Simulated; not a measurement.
# Cs4C2, PBE: a self-consistent calculation at fixed positions

Program: an electronic-structure code (development build), plane waves with its own PAW datasets. The cell is a known structure type with other elements put in, at an estimated volume. It was generated, and needn't be a real material.

## Input

Lengths are in Å, energies in eV and positions fractional. Keys for the starting density, mixing and convergence are left out.

```yaml
crystal:
  lattice:
    - [4.491052, 0.0, 0.0]
    - [0.0, 6.893391, 0.0]
    - [0.0, 0.0, 6.775878]
  atoms:
    - { symbol: Cs, position: [0.0, 0.347, 0.258] }
    - { symbol: Cs, position: [0.5, 0.153, 0.758] }
    - { symbol: Cs, position: [0.0, 0.653, 0.742] }
    - { symbol: Cs, position: [0.5, 0.847, 0.242] }
    - { symbol: C, position: [0.0, 0.0, 0.0] }
    - { symbol: C, position: [0.5, 0.5, 0.5] }
kpoints:
  mp_grid: { grid: [4, 3, 3], shift: [0.5, 0.0, 0.5] }
magnetization:
  spin_polarized: false
scf:
  occupations: { method: gaussian, width: 0.1821 }
  lower_state_search: "off"
hamiltonian:
  pseudopotentials: { kind: paw }
  xc: pbe
basis:
  ecutwfc: 420
```

## Result

- Free energy: -23174.9470 eV per cell, -3862.4912 eV per atom (its zero depends on the PAW datasets)
- Energy extrapolated to zero smearing: -23174.8611 eV per cell
- Valence electrons: 44
- k-points at the start of the run: 8
- Spin: not polarised

Electrons near each atom are the smooth valence density's integral over a sphere (radii in Å: Cs 1.40, C 1.06). The spheres may overlap, only waves up to 11 Å⁻¹ are summed, and the values aren't ionic charges.

| Atom | Electrons |
|---|---|
| Cs 1 | 6.72 |
| Cs 2 | 6.72 |
| Cs 3 | 6.72 |
| Cs 4 | 6.72 |
| C 5 | 3.26 |
| C 6 | 3.26 |

Long-wave Fourier components of the smooth valence density, as its integral over the cell times exp(-iG·r), in electrons:

| h k l | d, Å | Re | Im |
|---|---|---|---|
| 0 1 1 | 4.832 | 7.90 | 0.00 |
| 0 1 -1 | 4.832 | 7.90 | 0.00 |
| 1 1 0 | 3.763 | -3.95 | 0.00 |
| 1 -1 0 | 3.763 | -3.95 | 0.00 |
| 1 0 1 | 3.743 | 5.26 | 0.00 |
| 1 0 -1 | 3.743 | 5.26 | 0.00 |
| 0 2 0 | 3.447 | 0.17 | 0.00 |
| 0 0 2 | 3.388 | -9.56 | 0.00 |
| 1 1 1 | 3.290 | -11.6 | 0.00 |
| 1 1 -1 | 3.290 | 11.6 | 0.00 |
| 1 -1 1 | 3.290 | 11.6 | 0.00 |
| 1 -1 -1 | 3.290 | -11.6 | 0.00 |
| 0 2 1 | 3.072 | 11.8 | 0.00 |
| 0 2 -1 | 3.072 | -11.8 | 0.00 |

This state isn't known to be the ground state.
